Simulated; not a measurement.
# W2O4, PBE +U: a self-consistent calculation at fixed positions

Program: an electronic-structure code (development build), plane waves with its own PAW datasets. The cell is a known structure type with other elements put in, at an estimated volume. It was generated, and needn't be a real material.

## Input

Lengths are in Å, energies in eV and positions fractional. Keys for the starting density, mixing and convergence are left out.

```yaml
crystal:
  lattice:
    - [4.6484633, 0.0, 0.0]
    - [0.0, 4.6484633, 0.0]
    - [0.0, 0.0, 3.05567515]
  atoms:
    - { symbol: W, position: [0.0, 0.0, 0.0], spin: 2.0 }
    - { symbol: W, position: [0.5, 0.5, 0.5], spin: -2.0 }
    - { symbol: O, position: [0.304, 0.304, 0.0] }
    - { symbol: O, position: [0.696, 0.696, 0.0] }
    - { symbol: O, position: [0.804, 0.196, 0.5] }
    - { symbol: O, position: [0.196, 0.804, 0.5] }
kpoints:
  mp_grid: { grid: [4, 4, 6], shift: [0.0, 0.0, 0.5] }
magnetization:
  spin_polarized: true
scf:
  occupations: { method: fermi_dirac, width: 0.0215 }
hamiltonian:
  pseudopotentials: { kind: paw }
  xc: pbe
  hubbard:
    projectors: all-electron-ortho-atomic
    sites: [{ species: W, l: d, u_eff: 2.53 }]
basis:
  ecutwfc: 420
```

## Result

- Free energy: -23034.2443 eV per cell, -3839.0407 eV per atom (its zero depends on the PAW datasets)
- Energy extrapolated to zero smearing: -23034.2435 eV per cell
- Valence electrons: 52
- k-points at the start of the run: 48 (the crystal's symmetry wasn't imposed)
- Spin: collinear
- Total spin moment of the cell: about -4.0 μB

Electrons near each atom are the smooth valence density's integral over a sphere (radii in Å: W 1.40, O 0.95). The spheres may overlap, only waves up to 11 Å⁻¹ are summed, and the values aren't ionic charges. The spin moments are the program's own, from other spheres that don't overlap.

| Atom | Electrons | Spin moment, μB |
|---|---|---|
| W 1 | 13.09 | -0.99 |
| W 2 | 13.09 | -0.99 |
| O 3 | 5.87 | 0.00 |
| O 4 | 5.87 | 0.00 |
| O 5 | 5.87 | 0.00 |
| O 6 | 5.87 | 0.00 |

Long-wave Fourier components of the smooth valence density, as its integral over the cell times exp(-iG·r), in electrons:

| h k l | d, Å | Re | Im |
|---|---|---|---|
| 1 1 0 | 3.287 | 18.0 | 0.00 |
| 1 -1 0 | 3.287 | 18.0 | 0.00 |
| 0 1 1 | 2.553 | 6.61 | 0.00 |
| 0 1 -1 | 2.553 | 6.61 | 0.00 |
| 1 0 1 | 2.553 | 6.61 | 0.00 |
| 1 0 -1 | 2.553 | 6.61 | 0.00 |
| 0 2 0 | 2.324 | -0.85 | 0.00 |
| 2 0 0 | 2.324 | -0.85 | 0.00 |
| 1 1 1 | 2.238 | -12.4 | 0.00 |
| 1 1 -1 | 2.238 | -12.4 | 0.00 |
| 1 -1 1 | 2.238 | 12.4 | 0.00 |
| 1 -1 -1 | 2.238 | 12.4 | 0.00 |
| 1 2 0 | 2.079 | 7.67 | 0.00 |
| 1 -2 0 | 2.079 | -7.67 | 0.00 |

This state isn't known to be the ground state.
